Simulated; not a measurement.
# Tl2Se2Sn2, revPBE with spin-orbit coupling: a self-consistent calculation at fixed positions

Program: an electronic-structure code (development build), plane waves with its own PAW datasets. The cell is a known structure type with other elements put in, at an estimated volume. It was generated, and needn't be a real material.

## Input

Lengths are in Å, energies in eV and positions fractional. Keys for the starting density, mixing and convergence are left out.

```yaml
crystal:
  lattice:
    - [4.13057, 0.0, 0.0]
    - [0.0, 4.13057, 0.0]
    - [0.0, 0.0, 8.685506]
  atoms:
    - { symbol: Tl, position: [0.0, 0.0, 0.0] }
    - { symbol: Tl, position: [0.5, 0.5, 0.0] }
    - { symbol: Se, position: [0.5, 0.0, 0.6315] }
    - { symbol: Se, position: [0.0, 0.5, 0.3685] }
    - { symbol: Sn, position: [0.5, 0.0, 0.2696] }
    - { symbol: Sn, position: [0.0, 0.5, 0.7304] }
kpoints:
  mp_grid: { grid: [4, 4, 2], shift: [0.5, 0.5, 0.0] }
magnetization:
  noncollinear: true
  spin_orbit: true
scf:
  occupations: { method: fermi_dirac }
hamiltonian:
  pseudopotentials: { kind: paw_fr }
  xc: revpbe
basis:
  ecutwfc: 420
```

## Result

- Free energy: -45992.4825 eV per cell, -7665.4137 eV per atom (its zero depends on the PAW datasets)
- Energy extrapolated to zero smearing: -45992.4545 eV per cell
- Valence electrons: 86
- k-points at the start of the run: 6
- Spin: spinor wavefunctions, with every site's spin moment under 0.01 μB

Electrons near each atom are the smooth valence density's integral over a sphere (radii in Å: Tl 1.40, Se 1.40, Sn 1.40). The spheres may overlap, only waves up to 11 Å⁻¹ are summed, and the values aren't ionic charges.

| Atom | Electrons |
|---|---|
| Tl 1 | 11.45 |
| Tl 2 | 11.45 |
| Se 3 | 14.85 |
| Se 4 | 14.85 |
| Sn 5 | 12.09 |
| Sn 6 | 12.09 |

Long-wave Fourier components of the smooth valence density, as its integral over the cell times exp(-iG·r), in electrons:

| h k l | d, Å | Re | Im |
|---|---|---|---|
| 0 0 2 | 4.343 | -3.60 | 0.00 |
| 0 1 1 | 3.730 | 0.00 | -0.80 |
| 0 1 -1 | 3.730 | 0.00 | 0.80 |
| 1 0 1 | 3.730 | 0.00 | 0.80 |
| 1 0 -1 | 3.730 | 0.00 | -0.80 |
| 0 1 2 | 2.993 | 0.00 | -17.8 |
| 0 1 -2 | 2.993 | 0.00 | 17.8 |
| 1 0 2 | 2.993 | 0.00 | 17.8 |
| 1 0 -2 | 2.993 | 0.00 | -17.8 |
| 1 1 0 | 2.921 | -23.9 | 0.00 |
| 1 -1 0 | 2.921 | -23.9 | 0.00 |
| 0 0 3 | 2.895 | 35.6 | 0.00 |
| 1 1 1 | 2.768 | 28.3 | 0.00 |
| 1 1 -1 | 2.768 | 28.3 | 0.00 |

This state isn't known to be the ground state.
